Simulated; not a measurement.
# F2S2Ho2, r2SCAN +U: a self-consistent calculation at fixed positions

Program: an electronic-structure code (development build), plane waves with its own PAW datasets. The cell is strained, with displaced atoms. It was generated, and needn't be a real material.

## Input

Lengths are in Å, energies in eV and positions fractional. Keys for the starting density, mixing and convergence are left out.

```yaml
crystal:
  lattice:
    - [3.932134, 0.165304, -0.116201]
    - [0.165304, 3.622333, 0.063812]
    - [-0.210475, 0.115583, 6.562542]
  atoms:
    - { symbol: F, position: [0.82917, 0.261913, 0.997342] }
    - { symbol: F, position: [0.273031, 0.714597, 0.984164] }
    - { symbol: S, position: [0.145441, 0.267126, 0.621714] }
    - { symbol: S, position: [0.700188, 0.790642, 0.326762] }
    - { symbol: Ho, position: [0.247115, 0.228987, 0.232816] }
    - { symbol: Ho, position: [0.774506, 0.757138, 0.772357] }
kpoints:
  mp_grid: { grid: [5, 5, 3], shift: [0.0, 0.0, 0.0] }
magnetization:
  spin_polarized: false
scf:
  occupations: { method: cold, width: 0.1482 }
hamiltonian:
  pseudopotentials: { kind: paw }
  xc: r2scan
  hubbard: { projectors: atomic, sites: [{ species: Ho, l: f, u_eff: 4.46 }] }
basis:
  ecutwfc: 500
```

## Result

- Free energy: -26095.8227 eV per cell, -4349.3038 eV per atom (its zero depends on the PAW datasets)
- Energy extrapolated to zero smearing: -26095.8227 eV per cell
- Valence electrons: 68
- k-points at the start of the run: 38
- Spin: not polarised

Electrons near each atom are the smooth valence density's integral over a sphere (radii in Å: F 0.96, S 1.32, Ho 1.40). The spheres may overlap, only waves up to 11 Å⁻¹ are summed, and the values aren't ionic charges.

| Atom | Electrons |
|---|---|
| F 1 | 6.81 |
| F 2 | 6.78 |
| S 3 | 5.59 |
| S 4 | 5.62 |
| Ho 5 | 19.02 |
| Ho 6 | 18.84 |

Eigenvalues of the Hubbard occupation matrices (for one spin):

- Ho 5 4f: 0.02 0.08 1.00 1.00 1.00 1.00 1.00
- Ho 6 4f: 0.02 0.07 1.00 1.00 1.00 1.00 1.00

Long-wave Fourier components of the smooth valence density, as its integral over the cell times exp(-iG·r), in electrons:

| h k l | d, Å | Re | Im |
|---|---|---|---|
| 0 0 1 | 6.550 | 11.8 | -0.33 |
| 1 0 0 | 3.914 | 5.90 | -0.31 |
| 0 1 0 | 3.610 | 1.43 | -0.17 |
| 1 0 -1 | 3.459 | 25.1 | -4.10 |
| 0 0 2 | 3.275 | -18.0 | 1.66 |
| 1 0 1 | 3.269 | -21.8 | 4.34 |
| 0 1 1 | 3.215 | -25.1 | -1.16 |
| 0 1 -1 | 3.111 | 21.7 | 3.31 |
| 1 1 0 | 2.780 | -19.8 | -3.25 |
| 1 0 -2 | 2.595 | 8.31 | 0.12 |
| 1 1 -1 | 2.573 | 11.9 | -2.74 |
| 1 1 1 | 2.545 | 4.84 | -0.09 |
| 1 -1 0 | 2.543 | 17.3 | 3.65 |
| 0 1 2 | 2.474 | -13.3 | -0.96 |

This state isn't known to be the ground state.
